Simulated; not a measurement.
# Os2Ge2Rh2, r2SCAN: a self-consistent calculation at fixed positions

Program: an electronic-structure code (development build), plane waves with its own PAW datasets. The cell is a known structure type with other elements put in, at an estimated volume. It was generated, and needn't be a real material.

## Input

Lengths are in Å, energies in eV and positions fractional. Keys for the starting density, mixing and convergence are left out.

```yaml
crystal:
  lattice:
    - [3.339295, 0.0, 0.0]
    - [0.0, 3.339295, 0.0]
    - [0.0, 0.0, 7.40856]
  atoms:
    - { symbol: Os, position: [0.25, 0.25, 0.24875] }
    - { symbol: Os, position: [0.75, 0.75, 0.75125] }
    - { symbol: Ge, position: [0.75, 0.25, 0.0] }
    - { symbol: Ge, position: [0.25, 0.75, 0.0] }
    - { symbol: Rh, position: [0.25, 0.25, 0.61556] }
    - { symbol: Rh, position: [0.75, 0.75, 0.38444] }
kpoints:
  mp_grid: { grid: [5, 5, 3], shift: [0.5, 0.5, 0.0] }
magnetization:
  spin_polarized: false
scf:
  occupations: { method: gaussian, width: 0.0118 }
  lower_state_search: "off"
hamiltonian:
  pseudopotentials: { kind: paw }
  xc: r2scan
basis:
  ecutwfc: 500
```

## Result

- Free energy: -44227.4198 eV per cell, -7371.2366 eV per atom (its zero depends on the PAW datasets)
- Energy extrapolated to zero smearing: -44227.4196 eV per cell
- Valence electrons: 94
- k-points at the start of the run: 12
- Spin: not polarised

Electrons near each atom are the smooth valence density's integral over a sphere (radii in Å: Os 1.40, Ge 1.40, Rh 1.40). The spheres may overlap, only waves up to 11 Å⁻¹ are summed, and the values aren't ionic charges.

| Atom | Electrons |
|---|---|
| Os 1 | 15.23 |
| Os 2 | 15.23 |
| Ge 3 | 13.99 |
| Ge 4 | 13.99 |
| Rh 5 | 16.50 |
| Rh 6 | 16.50 |

Long-wave Fourier components of the smooth valence density, as its integral over the cell times exp(-iG·r), in electrons:

| h k l | d, Å | Re | Im |
|---|---|---|---|
| 0 0 1 | 7.409 | 2.74 | 0.00 |
| 0 0 2 | 3.704 | 2.56 | 0.00 |
| 0 1 1 | 3.044 | -4.05 | 0.00 |
| 0 1 -1 | 3.044 | 4.05 | 0.00 |
| 1 0 1 | 3.044 | -4.05 | 0.00 |
| 1 0 -1 | 3.044 | 4.05 | 0.00 |
| 0 1 2 | 2.480 | -18.1 | 0.00 |
| 0 1 -2 | 2.480 | 18.1 | 0.00 |
| 1 0 2 | 2.480 | -18.1 | 0.00 |
| 1 0 -2 | 2.480 | 18.1 | 0.00 |
| 0 0 3 | 2.470 | 26.8 | 0.00 |
| 1 1 0 | 2.361 | -13.5 | 0.00 |
| 1 -1 0 | 2.361 | 13.5 | 0.00 |
| 1 1 1 | 2.250 | 27.6 | 0.00 |

This state isn't known to be the ground state.
